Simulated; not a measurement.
# Pt3Zn3Ba2O4, RPBE: a self-consistent calculation at fixed positions

Program: an electronic-structure code (development build), plane waves with its own PAW datasets. The cell is a stack of two films. It was generated, and needn't be a real material.

## Input

Lengths are in Å, energies in eV and positions fractional. Keys for the starting density, mixing and convergence are left out.

```yaml
crystal:
  lattice:
    - [3.723443, 0.046537, 0.003604]
    - [-0.049972, -3.959282, 0.013096]
    - [0.013209, -0.044703, 13.467897]
  atoms:
    - { symbol: Pt, position: [0.607026, 0.011489, 0.078478] }
    - { symbol: Pt, position: [0.593342, 0.484078, 0.223823] }
    - { symbol: Pt, position: [0.600568, 0.984113, 0.376735] }
    - { symbol: Zn, position: [0.106444, 0.500756, 0.066501] }
    - { symbol: Zn, position: [0.055135, 0.99241, 0.217331] }
    - { symbol: Zn, position: [0.124374, 0.536238, 0.381681] }
    - { symbol: Ba, position: [0.457375, 0.767668, 0.594689] }
    - { symbol: Ba, position: [0.955173, 0.249206, 0.846269] }
    - { symbol: O, position: [0.918937, 0.224319, 0.525308] }
    - { symbol: O, position: [0.4646, 0.75901, 0.778581] }
    - { symbol: O, position: [0.879537, 0.256445, 0.638884] }
    - { symbol: O, position: [0.449373, 0.743378, 0.904775] }
kpoints:
  mp_grid: { grid: [5, 5, 2], shift: [0.5, 0.5, 0.0] }
magnetization:
  spin_polarized: false
scf:
  occupations: { method: fermi_dirac }
  lower_state_search: "off"
hamiltonian:
  pseudopotentials: { kind: paw }
  xc: rpbe
basis:
  ecutwfc: 420
```

## Result

- Free energy: -61779.6100 eV per cell, -5148.3008 eV per atom (its zero depends on the PAW datasets)
- Energy extrapolated to zero smearing: -61779.5774 eV per cell
- Valence electrons: 134
- k-points at the start of the run: 26
- Spin: not polarised

Electrons near each atom are the smooth valence density's integral over a sphere (radii in Å: Pt 1.40, Zn 1.40, Ba 1.40, O 0.95). The spheres may overlap, only waves up to 11 Å⁻¹ are summed, and the values aren't ionic charges.

| Atom | Electrons |
|---|---|
| Pt 1 | 16.96 |
| Pt 2 | 16.99 |
| Pt 3 | 16.93 |
| Zn 4 | 11.22 |
| Zn 5 | 11.42 |
| Zn 6 | 11.27 |
| Ba 7 | 7.48 |
| Ba 8 | 7.40 |
| O 9 | 5.57 |
| O 10 | 5.53 |
| O 11 | 5.63 |
| O 12 | 5.47 |

Long-wave Fourier components of the smooth valence density, as its integral over the cell times exp(-iG·r), in electrons:

| h k l | d, Å | Re | Im |
|---|---|---|---|
| 0 0 1 | 13.468 | 4.12 | -34.4 |
| 0 0 2 | 6.734 | -6.54 | -4.17 |
| 0 0 3 | 4.489 | -0.62 | -8.51 |
| 0 1 0 | 3.958 | 5.28 | 1.86 |
| 0 1 1 | 3.804 | -1.86 | 1.50 |
| 0 1 -1 | 3.791 | -0.36 | 3.85 |
| 1 0 0 | 3.723 | -10.2 | 10.4 |
| 1 0 1 | 3.590 | 0.18 | 0.96 |
| 1 0 -1 | 3.586 | -9.04 | -5.95 |
| 0 1 2 | 3.422 | -4.61 | -3.10 |
| 0 1 -2 | 3.402 | 12.4 | -2.42 |
| 0 0 4 | 3.367 | -17.5 | -10.6 |
| 1 0 2 | 3.261 | 10.4 | -6.20 |
| 1 0 -2 | 3.255 | -1.14 | 1.80 |

This state isn't known to be the ground state.
